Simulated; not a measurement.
# AlPSn4, r2SCAN: a self-consistent calculation at fixed positions

Program: an electronic-structure code (development build), plane waves with its own PAW datasets. The cell is a known structure type with other elements put in, at an estimated volume. It was generated, and needn't be a real material.

## Input

Lengths are in Å, energies in eV and positions fractional. Keys for the starting density, mixing and convergence are left out.

```yaml
crystal:
  lattice:
    - [5.033868, 0.0, 0.0]
    - [0.0, 3.286835, 0.0]
    - [0.240138, 0.0, 5.288119]
  atoms:
    - { symbol: Al, position: [0.0, 0.0, 0.0] }
    - { symbol: P, position: [0.5, 0.5, 0.5] }
    - { symbol: Sn, position: [0.69, 0.0, 0.33] }
    - { symbol: Sn, position: [0.31, 0.0, 0.67] }
    - { symbol: Sn, position: [0.774, 0.5, 0.814] }
    - { symbol: Sn, position: [0.226, 0.5, 0.186] }
kpoints:
  mp_grid: { grid: [4, 6, 4], shift: [0.5, 0.5, 0.0] }
magnetization:
  spin_polarized: false
scf:
  occupations: { method: cold, width: 0.0438 }
  lower_state_search: "off"
hamiltonian:
  pseudopotentials: { kind: paw }
  xc: r2scan
basis:
  ecutwfc: 500
```

## Result

- Free energy: -25430.9576 eV per cell, -4238.4929 eV per atom (its zero depends on the PAW datasets)
- Energy extrapolated to zero smearing: -25430.9574 eV per cell
- Valence electrons: 64
- k-points at the start of the run: 24
- Spin: not polarised

Electrons near each atom are the smooth valence density's integral over a sphere (radii in Å: Al 1.40, P 1.39, Sn 1.40). The spheres may overlap, only waves up to 11 Å⁻¹ are summed, and the values aren't ionic charges.

| Atom | Electrons |
|---|---|
| Al 1 | 4.00 |
| P 2 | 7.29 |
| Sn 3 | 13.48 |
| Sn 4 | 13.48 |
| Sn 5 | 13.12 |
| Sn 6 | 13.12 |

Long-wave Fourier components of the smooth valence density, as its integral over the cell times exp(-iG·r), in electrons:

| h k l | d, Å | Re | Im |
|---|---|---|---|
| 0 0 1 | 5.288 | -3.76 | 0.00 |
| 1 0 0 | 5.029 | -6.58 | 0.00 |
| 1 0 1 | 3.729 | 6.51 | 0.00 |
| 1 0 -1 | 3.564 | 9.77 | 0.00 |
| 0 1 0 | 3.287 | -1.40 | 0.00 |
| 0 1 1 | 2.792 | -11.3 | 0.00 |
| 0 1 -1 | 2.792 | -11.3 | 0.00 |
| 1 1 0 | 2.751 | -5.84 | 0.00 |
| 1 -1 0 | 2.751 | -5.84 | 0.00 |
| 0 0 2 | 2.644 | -16.1 | 0.00 |
| 2 0 0 | 2.514 | -21.8 | 0.00 |
| 1 1 1 | 2.466 | 23.9 | 0.00 |
| 1 -1 1 | 2.466 | 23.9 | 0.00 |
| 1 1 -1 | 2.416 | -22.2 | 0.00 |

This state isn't known to be the ground state.
